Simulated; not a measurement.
# C4RhCe4, r2SCAN: a self-consistent calculation at fixed positions

Program: an electronic-structure code (development build), plane waves with its own PAW datasets. The system is an isolated atom, molecule or cluster in a periodic box.

## Input

Lengths are in Å, energies in eV and positions fractional. Keys for the starting density, mixing and convergence are left out.

```yaml
crystal:
  lattice:
    - [12.7053, 0.0, 0.0]
    - [0.0, 12.7053, 0.0]
    - [0.0, 0.0, 12.7053]
  atoms:
    - { symbol: C, position: [0.50093662, 0.496347181, 0.337933331] }
    - { symbol: Rh, position: [0.5, 0.5, 0.5] }
    - { symbol: C, position: [0.499375587, 0.345863544, 0.552201249] }
    - { symbol: Ce, position: [0.342803918, 0.345457676, 0.385885641] }
    - { symbol: C, position: [0.494692486, 0.593131263, 0.641428966] }
    - { symbol: C, position: [0.499375587, 0.65807026, 0.552201249] }
    - { symbol: Ce, position: [0.342803918, 0.657664392, 0.385885641] }
    - { symbol: Ce, position: [0.655010635, 0.345457676, 0.385885641] }
    - { symbol: Ce, position: [0.655010635, 0.657664392, 0.385885641] }
kpoints:
  mp_grid: { grid: [1, 1, 1], shift: [0.0, 0.0, 0.0] }
magnetization:
  spin_polarized: false
scf:
  occupations: { method: gaussian, width: 0.0845 }
hamiltonian:
  pseudopotentials: { kind: paw }
  xc: r2scan
basis:
  ecutwfc: 500
```

## Result

- Free energy: -33760.8766 eV per cell, -3751.2085 eV per atom (its zero depends on the PAW datasets)
- Energy extrapolated to zero smearing: -33760.7674 eV per cell
- Valence electrons: 81
- k-points at the start of the run: 1
- Spin: not polarised

Electrons near each atom are the smooth valence density's integral over a sphere (radii in Å: C 1.06, Rh 1.40, Ce 1.40). The spheres may overlap, only waves up to 11 Å⁻¹ are summed, and the values aren't ionic charges.

| Atom | Electrons |
|---|---|
| C 1 | 3.41 |
| Rh 2 | 16.55 |
| C 3 | 3.27 |
| Ce 4 | 9.23 |
| C 5 | 3.77 |
| C 6 | 3.95 |
| Ce 7 | 9.23 |
| Ce 8 | 9.24 |
| Ce 9 | 9.23 |

Long-wave Fourier components of the smooth valence density, as its integral over the cell times exp(-iG·r), in electrons:

| h k l | d, Å | Re | Im |
|---|---|---|---|
| 0 0 1 | 12.705 | -62.2 | -26.5 |
| 0 1 0 | 12.705 | -53.5 | 2.31 |
| 1 0 0 | 12.705 | -57.8 | -0.31 |
| 0 1 1 | 8.984 | 40.3 | 13.4 |
| 0 1 -1 | 8.984 | 43.6 | -16.2 |
| 1 0 1 | 8.984 | 45.7 | 13.3 |
| 1 0 -1 | 8.984 | 45.6 | -12.8 |
| 1 1 0 | 8.984 | 40.6 | -2.02 |
| 1 -1 0 | 8.984 | 40.5 | 2.40 |
| 1 1 1 | 7.335 | -31.2 | -6.19 |
| 1 1 -1 | 7.335 | -34.2 | 8.55 |
| 1 -1 1 | 7.335 | -34.2 | -8.91 |
| 1 -1 -1 | 7.335 | -31.0 | 6.05 |
| 0 0 2 | 6.353 | 23.5 | 32.0 |

This state isn't known to be the ground state.
